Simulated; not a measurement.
# Se8Cr5TlS, a composed functional: a self-consistent calculation at fixed positions

Program: an electronic-structure code (development build), plane waves with its own PAW datasets. The cell is a crystal's, with a point defect. It was generated, and needn't be a real material.

## Input

Lengths are in Å, energies in eV and positions fractional. Keys for the starting density, mixing and convergence are left out.

```yaml
crystal:
  lattice:
    - [0.00806, 3.717735, -0.00561]
    - [9.648526, -1.837902, 0.013207]
    - [2.332977, 0.018589, -8.917068]
  atoms:
    - { symbol: Se, position: [0.889649, 0.884763, 0.670437] }
    - { symbol: Se, position: [0.111965, 0.147425, 0.323089] }
    - { symbol: Cr, position: [0.739098, 0.588614, 0.841172] }
    - { symbol: Cr, position: [0.19038, 0.391532, 0.188764] }
    - { symbol: Se, position: [0.638627, 0.347935, 0.013299] }
    - { symbol: Se, position: [0.315045, 0.665652, 0.979448] }
    - { symbol: Cr, position: [0.204456, 0.35132, 0.476531] }
    - { symbol: Cr, position: [0.737499, 0.677735, 0.488271] }
    - { symbol: Se, position: [0.528141, 0.133211, 0.685663] }
    - { symbol: Se, position: [0.396751, 0.862922, 0.322964] }
    - { symbol: Se, position: [0.241261, 0.531462, 0.623743] }
    - { symbol: Se, position: [0.758083, 0.475699, 0.34943] }
    - { symbol: Cr, position: [0.490386, 0.999179, 0.529169] }
    - { symbol: Tl, position: [0.062554, 0.014064, 0.993942] }
    - { symbol: S, position: [0.049706, 0.76576, 0.138681] }
kpoints:
  mp_grid: { grid: [5, 2, 2], shift: [0.0, 0.0, 0.0] }
magnetization:
  spin_polarized: false
scf:
  occupations: { method: gaussian, width: 0.0284 }
  lower_state_search: "off"
hamiltonian:
  pseudopotentials: { kind: paw }
  xc:
    exchange: { pbe: { weight: 1.0, kappa: 1.178, mu: 0.2253 } }
    correlation: pbe
basis:
  ecutwfc: 420
```

## Result

- Free energy: -73087.4575 eV per cell, -4872.4972 eV per atom (its zero depends on the PAW datasets)
- Energy extrapolated to zero smearing: -73087.4500 eV per cell
- Valence electrons: 217
- k-points at the start of the run: 12
- Spin: not polarised

Electrons near each atom are the smooth valence density's integral over a sphere (radii in Å: Se 1.40, Cr 1.40, Tl 1.40, S 1.32). The spheres may overlap, only waves up to 11 Å⁻¹ are summed, and the values aren't ionic charges.

| Atom | Electrons |
|---|---|
| Se 1 | 15.13 |
| Se 2 | 15.02 |
| Cr 3 | 13.15 |
| Cr 4 | 13.33 |
| Se 5 | 15.03 |
| Se 6 | 15.15 |
| Cr 7 | 13.38 |
| Cr 8 | 13.22 |
| Se 9 | 15.08 |
| Se 10 | 15.02 |
| Se 11 | 15.18 |
| Se 12 | 15.27 |
| Cr 13 | 13.69 |
| Tl 14 | 11.27 |
| S 15 | 5.40 |

Long-wave Fourier components of the smooth valence density, as its integral over the cell times exp(-iG·r), in electrons:

| h k l | d, Å | Re | Im |
|---|---|---|---|
| 0 1 0 | 9.341 | -15.4 | 3.84 |
| 0 0 1 | 8.919 | -28.0 | -6.27 |
| 0 1 1 | 7.458 | -27.5 | 9.04 |
| 0 1 -1 | 5.766 | 3.24 | -6.26 |
| 0 2 0 | 4.670 | 22.5 | 2.29 |
| 0 2 1 | 4.647 | 15.9 | 8.47 |
| 0 1 2 | 4.488 | -17.3 | -4.71 |
| 0 0 2 | 4.460 | 18.2 | 0.86 |
| 0 2 -1 | 3.766 | -43.0 | -13.9 |
| 0 2 2 | 3.729 | 8.39 | -6.71 |
| 0 1 -2 | 3.680 | -7.63 | 15.5 |
| 1 0 0 | 3.649 | -8.80 | -10.9 |
| 1 -1 0 | 3.644 | 8.91 | -4.95 |
| 1 0 1 | 3.441 | -14.5 | -10.2 |

This state isn't known to be the ground state.
